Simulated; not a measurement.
# Rh4Ge4, a composed functional: a self-consistent calculation at fixed positions

Program: an electronic-structure code (development build), plane waves with its own PAW datasets. The cell is a known structure type with other elements put in, at an estimated volume. It was generated, and needn't be a real material.

## Input

Lengths are in Å, energies in eV and positions fractional. Keys for the starting density, mixing and convergence are left out.

```yaml
crystal:
  lattice:
    - [4.72422, 0.0, 0.0]
    - [0.0, 4.703626, 0.0]
    - [2.232946, 0.0, 5.126016]
  atoms:
    - { symbol: Rh, position: [0.2, 0.8501, 0.1006] }
    - { symbol: Rh, position: [0.3, 0.3501, 0.3994] }
    - { symbol: Rh, position: [0.8, 0.1499, 0.8994] }
    - { symbol: Rh, position: [0.7, 0.6499, 0.6006] }
    - { symbol: Ge, position: [0.197, 0.862, 0.606] }
    - { symbol: Ge, position: [0.303, 0.362, 0.894] }
    - { symbol: Ge, position: [0.803, 0.138, 0.394] }
    - { symbol: Ge, position: [0.697, 0.638, 0.106] }
kpoints:
  mp_grid: { grid: [4, 4, 4], shift: [0.0, 0.0, 0.5] }
magnetization:
  spin_polarized: false
scf:
  occupations: { method: fermi_dirac }
  lower_state_search: "off"
hamiltonian:
  pseudopotentials: { kind: paw }
  xc: { exchange: { b88: 0.45, rpw86: 0.55 }, correlation: lyp }
basis:
  ecutwfc: 420
```

## Result

- Free energy: -42995.3024 eV per cell, -5374.4128 eV per atom (its zero depends on the PAW datasets)
- Energy extrapolated to zero smearing: -42995.2662 eV per cell
- Valence electrons: 124
- k-points at the start of the run: 24
- Spin: not polarised

Electrons near each atom are the smooth valence density's integral over a sphere (radii in Å: Rh 1.40, Ge 1.40). The spheres may overlap, only waves up to 11 Å⁻¹ are summed, and the values aren't ionic charges.

| Atom | Electrons |
|---|---|
| Rh 1 | 16.55 |
| Rh 2 | 16.55 |
| Rh 3 | 16.55 |
| Rh 4 | 16.55 |
| Ge 5 | 13.30 |
| Ge 6 | 13.30 |
| Ge 7 | 13.30 |
| Ge 8 | 13.30 |

Long-wave Fourier components of the smooth valence density, as the integral over the cell of the density times exp(-iG·r), in electrons:

| h k l | d, Å | Re | Im |
|---|---|---|---|
| 1 0 1 | 4.249 | -1.89 | 0.00 |
| 0 1 1 | 3.466 | 1.52 | 0.00 |
| 0 1 -1 | 3.466 | 1.52 | 0.00 |
| 1 1 0 | 3.186 | 16.7 | 0.00 |
| 1 -1 0 | 3.186 | 16.7 | 0.00 |
| 1 1 1 | 3.153 | 5.80 | 0.00 |
| 1 -1 1 | 3.153 | -5.80 | 0.00 |
| 1 0 -1 | 2.802 | 1.67 | 0.00 |
| 0 0 2 | 2.563 | 19.5 | 0.00 |
| 1 1 -1 | 2.407 | 2.37 | 0.00 |
| 1 -1 -1 | 2.407 | -2.37 | 0.00 |
| 1 1 2 | 2.365 | -34.2 | 0.00 |
| 1 -1 2 | 2.365 | -34.2 | 0.00 |
| 0 2 0 | 2.352 | -15.7 | 0.00 |

This state isn't known to be the ground state.
